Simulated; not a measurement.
# O3VCu, r2SCAN: a self-consistent calculation at fixed positions

Program: an electronic-structure code (development build), plane waves with its own PAW datasets. The cell matches entry 1526340 of the Crystallography Open Database, at 1.013 times its volume per atom.

## Input

Lengths are in Å, energies in eV and positions fractional. Keys for the starting density, mixing and convergence are left out.

```yaml
crystal:
  lattice:
    - [4.98544142, 0.0, 0.0]
    - [2.38410665, 4.87303149, 0.0]
    - [-2.41636149, 1.15150381, 4.14724738]
  atoms:
    - { symbol: O, position: [0.3546, 0.2248, 0.9717] }
    - { symbol: V, position: [0.2087, 0.9368, 0.852], spin: 2.0 }
    - { symbol: O, position: [0.0112, 0.7636, 0.5628] }
    - { symbol: O, position: [0.2734, 0.7679, 0.2073] }
    - { symbol: Cu, position: [0.2214, 0.429, 0.3612], spin: 1.0 }
kpoints:
  mp_grid: { grid: [5, 4, 4], shift: [0.5, 0.0, 0.0] }
magnetization:
  spin_polarized: true
scf:
  occupations: { method: fermi_dirac }
hamiltonian:
  pseudopotentials: { kind: paw }
  xc: r2scan
basis:
  ecutwfc: 500
```

## Result

- Free energy: -11249.0516 eV per cell, -2249.8103 eV per atom (its zero depends on the PAW datasets)
- Energy extrapolated to zero smearing: -11249.0010 eV per cell
- Valence electrons: 50
- k-points at the start of the run: 42
- Spin: collinear
- Total spin moment of the cell: about 0.0 μB

Electrons near each atom are the smooth valence density's integral over a sphere (radii in Å: O 0.95, V 1.40, Cu 1.40). The spheres may overlap, only waves up to 11 Å⁻¹ are summed, and the values aren't ionic charges. The spin moments are the program's own, from other spheres that don't overlap.

| Atom | Electrons | Spin moment, μB |
|---|---|---|
| O 1 | 5.44 | -0.29 |
| V 2 | 12.69 | 0.71 |
| O 3 | 5.54 | -0.25 |
| O 4 | 5.55 | -0.24 |
| Cu 5 | 17.87 | -0.34 |

Long-wave Fourier components of the smooth valence density, as the integral over the cell of the density times exp(-iG·r), in electrons:

| h k l | d, Å | Re | Im |
|---|---|---|---|
| 0 1 0 | 4.695 | -3.64 | 2.27 |
| 0 0 1 | 4.147 | -2.78 | -6.71 |
| 1 0 -1 | 4.107 | 0.19 | -2.63 |
| 1 1 0 | 4.107 | -2.26 | 11.8 |
| 1 0 0 | 3.763 | 6.43 | -33.8 |
| 1 1 -1 | 3.642 | -6.38 | -21.2 |
| 0 1 1 | 3.627 | 10.4 | 15.3 |
| 0 1 -1 | 2.763 | 16.7 | -16.3 |
| 1 -1 -1 | 2.733 | -20.1 | -13.2 |
| 1 2 0 | 2.685 | 17.5 | -1.51 |
| 1 1 1 | 2.504 | 14.7 | -6.80 |
| 2 1 -1 | 2.491 | -13.2 | -4.32 |
| 1 0 -2 | 2.468 | -18.2 | 3.54 |
| 1 -1 0 | 2.406 | 1.34 | -0.67 |

This state isn't known to be the ground state.
